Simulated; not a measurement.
# Na2N2O6, a composed functional: a self-consistent calculation at fixed positions

Program: an electronic-structure code (development build), plane waves with its own PAW datasets. The cell is strained, with displaced atoms. It was generated, and needn't be a real material.

## Input

Lengths are in Å, energies in eV and positions fractional. Keys for the starting density, mixing and convergence are left out.

```yaml
crystal:
  lattice:
    - [5.085864, 0.06883, -0.137003]
    - [-2.483324, 4.110315, -0.009328]
    - [-2.674568, 1.247776, 5.481075]
  atoms:
    - { symbol: Na, position: [0.995843, 0.99731, 0.999332] }
    - { symbol: Na, position: [0.500721, 0.50189, 0.498638] }
    - { symbol: "N", position: [0.247818, 0.749693, 0.748428] }
    - { symbol: "N", position: [0.749244, 0.246489, 0.253249] }
    - { symbol: O, position: [0.497142, 0.748798, 0.754135] }
    - { symbol: O, position: [0.249029, 0.994731, 0.748866] }
    - { symbol: O, position: [0.00409, 0.502514, 0.749121] }
    - { symbol: O, position: [0.498609, 0.247955, 0.249894] }
    - { symbol: O, position: [0.750938, 0.997779, 0.254137] }
    - { symbol: O, position: [0.992676, 0.492214, 0.250217] }
kpoints:
  mp_grid: { grid: [4, 5, 4], shift: [0.5, 0.5, 0.5] }
magnetization:
  spin_polarized: false
scf:
  occupations: { method: fermi_dirac }
  lower_state_search: "off"
hamiltonian:
  pseudopotentials: { kind: paw }
  xc: { exchange: r2scan, correlation: pbesol }
basis:
  ecutwfc: 500
```

## Result

- Free energy: -7165.5619 eV per cell, -716.5562 eV per atom (its zero depends on the PAW datasets)
- Energy extrapolated to zero smearing: -7165.5619 eV per cell
- Valence electrons: 64
- k-points at the start of the run: 40
- Spin: not polarised

Electrons near each atom are the smooth valence density's integral over a sphere (radii in Å: Na 1.40, N 1.02, O 0.95). The spheres may overlap, only waves up to 11 Å⁻¹ are summed, and the values aren't ionic charges.

| Atom | Electrons |
|---|---|
| Na 1 | 8.44 |
| Na 2 | 8.42 |
| N 3 | 7.22 |
| N 4 | 7.08 |
| O 5 | 6.05 |
| O 6 | 6.23 |
| O 7 | 6.16 |
| O 8 | 6.01 |
| O 9 | 6.17 |
| O 10 | 6.16 |

Long-wave Fourier components of the smooth valence density, as its integral over the cell times exp(-iG·r), in electrons:

| h k l | d, Å | Re | Im |
|---|---|---|---|
| 0 0 1 | 5.430 | -0.20 | -0.03 |
| 1 -1 -1 | 4.167 | 0.14 | 0.36 |
| 1 0 0 | 4.163 | 0.04 | 0.20 |
| 0 1 0 | 4.049 | 0.08 | 0.29 |
| 1 0 -1 | 3.969 | -3.01 | -0.14 |
| 1 -1 0 | 3.747 | -2.30 | 0.21 |
| 0 1 1 | 3.639 | -2.61 | 0.09 |
| 1 -1 -2 | 2.991 | 28.6 | -0.11 |
| 0 1 -1 | 2.957 | 27.9 | 0.25 |
| 1 0 1 | 2.890 | 27.6 | 0.17 |
| 0 0 2 | 2.715 | -17.6 | 0.56 |
| 1 0 -2 | 2.700 | 0.34 | 0.54 |
| 1 -1 1 | 2.559 | 0.18 | -0.20 |
| 2 -1 -1 | 2.539 | 9.68 | -0.01 |

This state isn't known to be the ground state.
